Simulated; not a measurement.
# Ti8O16, LDA: a self-consistent calculation at fixed positions

Program: an electronic-structure code (development build), plane waves with its own PAW datasets. The cell is disordered. It was generated, and needn't be a real material.

## Input

Lengths are in Å, energies in eV and positions fractional. Keys for the starting density, mixing and convergence are left out.

```yaml
crystal:
  lattice:
    - [6.013401, -0.524935, -0.258204]
    - [-1.690681, 6.418259, -0.161972]
    - [0.253901, -0.654162, 7.61535]
  atoms:
    - { symbol: Ti, position: [0.45825, 0.553829, 0.818573], spin: 1.0 }
    - { symbol: Ti, position: [0.827699, 0.318224, 0.336085], spin: 1.0 }
    - { symbol: Ti, position: [0.337033, 0.140874, 0.182917], spin: 1.0 }
    - { symbol: Ti, position: [0.763446, 0.142726, 0.677045], spin: 1.0 }
    - { symbol: Ti, position: [0.351219, 0.513508, 0.438511], spin: 1.0 }
    - { symbol: Ti, position: [0.987078, 0.690886, 0.138164], spin: 1.0 }
    - { symbol: Ti, position: [0.549487, 0.800539, 0.171184], spin: 1.0 }
    - { symbol: Ti, position: [0.274718, 0.08598, 0.79279], spin: 1.0 }
    - { symbol: O, position: [0.861491, 0.929094, 0.440462] }
    - { symbol: O, position: [0.360803, 0.076868, 0.493521] }
    - { symbol: O, position: [0.937814, 0.021023, 0.237224] }
    - { symbol: O, position: [0.680205, 0.449204, 0.594081] }
    - { symbol: O, position: [0.119502, 0.166303, 0.498393] }
    - { symbol: O, position: [0.265011, 0.820663, 0.37758] }
    - { symbol: O, position: [0.944149, 0.66654, 0.604714] }
    - { symbol: O, position: [0.578017, 0.930463, 0.894765] }
    - { symbol: O, position: [0.820485, 0.495019, 0.802317] }
    - { symbol: O, position: [0.966276, 0.373337, 0.930278] }
    - { symbol: O, position: [0.902102, 0.015734, 0.926456] }
    - { symbol: O, position: [0.795197, 0.812842, 0.727761] }
    - { symbol: O, position: [0.008875, 0.754187, 0.84226] }
    - { symbol: O, position: [0.652895, 0.361277, 0.966278] }
    - { symbol: O, position: [0.285751, 0.799844, 0.941017] }
    - { symbol: O, position: [0.267123, 0.744055, 0.665668] }
kpoints:
  mp_grid: { grid: [3, 3, 3], shift: [0.5, 0.5, 0.5] }
magnetization:
  spin_polarized: true
scf:
  occupations: { method: fermi_dirac }
hamiltonian:
  pseudopotentials: { kind: paw }
  xc: lda
basis:
  ecutwfc: 420
```

## Result

- Free energy: -28441.1444 eV per cell, -1185.0477 eV per atom (its zero depends on the PAW datasets)
- Energy extrapolated to zero smearing: -28440.7528 eV per cell
- Valence electrons: 192
- k-points at the start of the run: 14
- Spin: collinear, with every site's spin moment under 0.01 μB

Electrons near each atom are the smooth valence density's integral over a sphere (radii in Å: Ti 1.40, O 0.95). The spheres may overlap, only waves up to 11 Å⁻¹ are summed, and the values aren't ionic charges.

| Atom | Electrons |
|---|---|
| Ti 1 | 10.68 |
| Ti 2 | 10.55 |
| Ti 3 | 10.56 |
| Ti 4 | 10.58 |
| Ti 5 | 10.57 |
| Ti 6 | 10.59 |
| Ti 7 | 10.66 |
| Ti 8 | 10.61 |
| O 9 | 5.37 |
| O 10 | 5.40 |
| O 11 | 5.48 |
| O 12 | 5.50 |
| O 13 | 5.43 |
| O 14 | 5.43 |
| O 15 | 5.37 |
| O 16 | 5.47 |
| O 17 | 5.51 |
| O 18 | 5.39 |
| O 19 | 5.38 |
| O 20 | 5.46 |
| O 21 | 5.51 |
| O 22 | 5.42 |
| O 23 | 5.53 |
| O 24 | 5.44 |

Long-wave Fourier components of the smooth valence density, as its integral over the cell times exp(-iG·r), in electrons:

| h k l | d, Å | Re | Im |
|---|---|---|---|
| 0 0 1 | 7.589 | 0.92 | 15.9 |
| 0 1 0 | 6.205 | 10.9 | 10.2 |
| 1 0 0 | 5.684 | 4.17 | 3.64 |
| 1 -1 0 | 5.150 | -4.43 | -11.4 |
| 0 1 -1 | 5.123 | 6.49 | 17.5 |
| 1 0 -1 | 4.648 | 5.97 | 6.28 |
| 0 1 1 | 4.537 | -0.37 | 4.83 |
| 1 0 1 | 4.457 | -10.4 | 3.00 |
| 1 -1 1 | 4.391 | 0.59 | -4.30 |
| 1 -1 -1 | 4.142 | -10.9 | -5.30 |
| 0 0 2 | 3.795 | -13.1 | 13.8 |
| 1 1 0 | 3.624 | 13.2 | -7.71 |
| 0 1 -2 | 3.431 | -15.3 | -0.75 |
| 1 1 -1 | 3.405 | -8.56 | -11.2 |

This state isn't known to be the ground state.
